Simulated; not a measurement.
# Cl2O12N2, PBE: a self-consistent calculation at fixed positions

Program: an electronic-structure code (development build), plane waves with its own PAW datasets. The cell is disordered. It was generated, and needn't be a real material.

## Input

Lengths are in Å, energies in eV and positions fractional. Keys for the starting density, mixing and convergence are left out.

```yaml
crystal:
  lattice:
    - [5.383456, 0.764365, 0.420626]
    - [0.006027, 6.84552, -0.057442]
    - [0.44227, 0.499378, 6.446469]
  atoms:
    - { symbol: Cl, position: [0.566932, 0.22299, 0.129046] }
    - { symbol: Cl, position: [0.717178, 0.840406, 0.658979] }
    - { symbol: O, position: [0.940811, 0.037328, 0.325702] }
    - { symbol: O, position: [0.269329, 0.706858, 0.759309] }
    - { symbol: O, position: [0.68551, 0.580282, 0.987178] }
    - { symbol: O, position: [0.97829, 0.132725, 0.720884] }
    - { symbol: "N", position: [0.408073, 0.183312, 0.749295] }
    - { symbol: "N", position: [0.932526, 0.877258, 0.00425] }
    - { symbol: O, position: [0.208472, 0.324649, 0.453369] }
    - { symbol: O, position: [0.839798, 0.458667, 0.302698] }
    - { symbol: O, position: [0.220416, 0.554044, 0.101825] }
    - { symbol: O, position: [0.361212, 0.916929, 0.022901] }
    - { symbol: O, position: [0.612715, 0.782095, 0.279992] }
    - { symbol: O, position: [0.078308, 0.252555, 0.040971] }
    - { symbol: O, position: [0.648252, 0.457685, 0.659289] }
    - { symbol: O, position: [0.190074, 0.735853, 0.406851] }
kpoints:
  mp_grid: { grid: [4, 3, 3], shift: [0.0, 0.0, 0.5] }
magnetization:
  spin_polarized: false
scf:
  occupations: { method: fermi_dirac, width: 0.0279 }
  lower_state_search: "off"
hamiltonian:
  pseudopotentials: { kind: paw }
  xc: pbe
basis:
  ecutwfc: 420
```

## Result

- Free energy: -9660.1843 eV per cell, -603.7615 eV per atom (its zero depends on the PAW datasets)
- Energy extrapolated to zero smearing: -9660.1481 eV per cell
- Valence electrons: 96
- k-points at the start of the run: 19
- Spin: not polarised

Electrons near each atom are the smooth valence density's integral over a sphere (radii in Å: Cl 1.28, O 0.95, N 1.02). The spheres may overlap, only waves up to 11 Å⁻¹ are summed, and the values aren't ionic charges.

| Atom | Electrons |
|---|---|
| Cl 1 | 5.72 |
| Cl 2 | 5.71 |
| O 3 | 5.04 |
| O 4 | 5.03 |
| O 5 | 5.04 |
| O 6 | 5.04 |
| N 7 | 3.89 |
| N 8 | 3.89 |
| O 9 | 5.03 |
| O 10 | 5.01 |
| O 11 | 5.01 |
| O 12 | 5.05 |
| O 13 | 5.03 |
| O 14 | 5.04 |
| O 15 | 5.03 |
| O 16 | 5.01 |

Long-wave Fourier components of the smooth valence density, as its integral over the cell times exp(-iG·r), in electrons:

| h k l | d, Å | Re | Im |
|---|---|---|---|
| 0 1 0 | 6.770 | -1.18 | 3.01 |
| 0 0 1 | 6.395 | 7.06 | -4.68 |
| 1 0 0 | 5.341 | 2.99 | -0.53 |
| 0 1 1 | 4.765 | 2.15 | 3.47 |
| 0 1 -1 | 4.541 | 1.05 | -2.60 |
| 1 1 0 | 4.490 | 3.70 | -6.87 |
| 1 0 1 | 4.433 | -2.66 | -6.88 |
| 1 1 1 | 3.977 | -0.09 | 1.25 |
| 1 -1 0 | 3.948 | 5.55 | 5.29 |
| 1 0 -1 | 3.832 | -4.27 | 2.96 |
| 1 -1 1 | 3.488 | 0.95 | 1.67 |
| 1 1 -1 | 3.433 | -2.23 | -7.48 |
| 0 2 0 | 3.385 | -7.35 | 0.71 |
| 1 -1 -1 | 3.245 | -6.05 | -7.52 |

This state isn't known to be the ground state.
